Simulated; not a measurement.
# Hg3Sr3O6, PBE with spin-orbit coupling: a self-consistent calculation at fixed positions

Program: an electronic-structure code (development build), plane waves with its own PAW datasets. The cell matches entry 2002576 of the Crystallography Open Database, at 1.040 times its volume per atom.

## Input

Lengths are in Å, energies in eV and positions fractional. Keys for the starting density, mixing and convergence are left out.

```yaml
crystal:
  lattice:
    - [3.884068, 0.0, 0.0]
    - [-1.942034, 3.363706, 0.0]
    - [0.0, 0.0, 19.242997]
  atoms:
    - { symbol: Hg, position: [0.375, 0.0, 0.6667] }
    - { symbol: Hg, position: [0.0, 0.375, 0.33337] }
    - { symbol: Hg, position: [0.625, 0.625, 3.0e-05] }
    - { symbol: Sr, position: [0.371, 0.0, 0.1667] }
    - { symbol: Sr, position: [0.0, 0.371, 0.83337] }
    - { symbol: Sr, position: [0.629, 0.629, 0.50003] }
    - { symbol: O, position: [0.631, 0.628, 0.103] }
    - { symbol: O, position: [0.372, 0.003, 0.76967] }
    - { symbol: O, position: [0.997, 0.369, 0.43633] }
    - { symbol: O, position: [0.628, 0.631, 0.897] }
    - { symbol: O, position: [0.003, 0.372, 0.23033] }
    - { symbol: O, position: [0.369, 0.997, 0.56367] }
kpoints:
  mp_grid: { grid: [5, 5, 1], shift: [0.0, 0.0, 0.0] }
magnetization:
  noncollinear: true
  spin_orbit: true
scf:
  occupations: { method: cold, width: 0.2672 }
hamiltonian:
  pseudopotentials: { kind: paw_fr }
  xc: pbe
basis:
  ecutwfc: 420
```

## Result

- Free energy: -55606.8646 eV per cell, -4633.9054 eV per atom (its zero depends on the PAW datasets)
- Energy extrapolated to zero smearing: -55606.8646 eV per cell
- Valence electrons: 126
- k-points at the start of the run: 5
- Spin: spinor wavefunctions, with every site's spin moment under 0.01 μB

Electrons near each atom are the smooth valence density's integral over a sphere (radii in Å: Hg 1.40, Sr 1.40, O 0.95). The spheres may overlap, only waves up to 11 Å⁻¹ are summed, and the values aren't ionic charges.

| Atom | Electrons |
|---|---|
| Hg 1 | 18.80 |
| Hg 2 | 18.80 |
| Hg 3 | 18.80 |
| Sr 4 | 8.11 |
| Sr 5 | 8.11 |
| Sr 6 | 8.11 |
| O 7 | 5.63 |
| O 8 | 5.63 |
| O 9 | 5.63 |
| O 10 | 5.63 |
| O 11 | 5.63 |
| O 12 | 5.63 |

Long-wave Fourier components of the smooth valence density, as the integral over the cell of the density times exp(-iG·r), in electrons:

| h k l | d, Å | Re | Im |
|---|---|---|---|
| 0 0 3 | 6.414 | 16.3 | -0.02 |
| 1 0 0 | 3.364 | -11.2 | 0.00 |
| 1 -1 0 | 3.364 | -11.2 | 0.00 |
| 0 1 0 | 3.364 | -11.2 | 0.00 |
| 1 0 1 | 3.313 | -3.83 | -6.63 |
| 1 0 -1 | 3.313 | -23.3 | 40.3 |
| 1 -1 1 | 3.313 | 46.5 | 0.00 |
| 1 -1 -1 | 3.313 | 7.66 | 0.00 |
| 0 1 1 | 3.313 | -23.2 | 40.3 |
| 0 1 -1 | 3.313 | -3.83 | -6.63 |
| 0 0 6 | 3.207 | 33.5 | -0.07 |
| 1 0 2 | 3.175 | -30.1 | 52.2 |
| 1 0 -2 | 3.175 | -4.65 | -8.05 |
| 1 -1 2 | 3.175 | 9.30 | 0.00 |

This state isn't known to be the ground state.
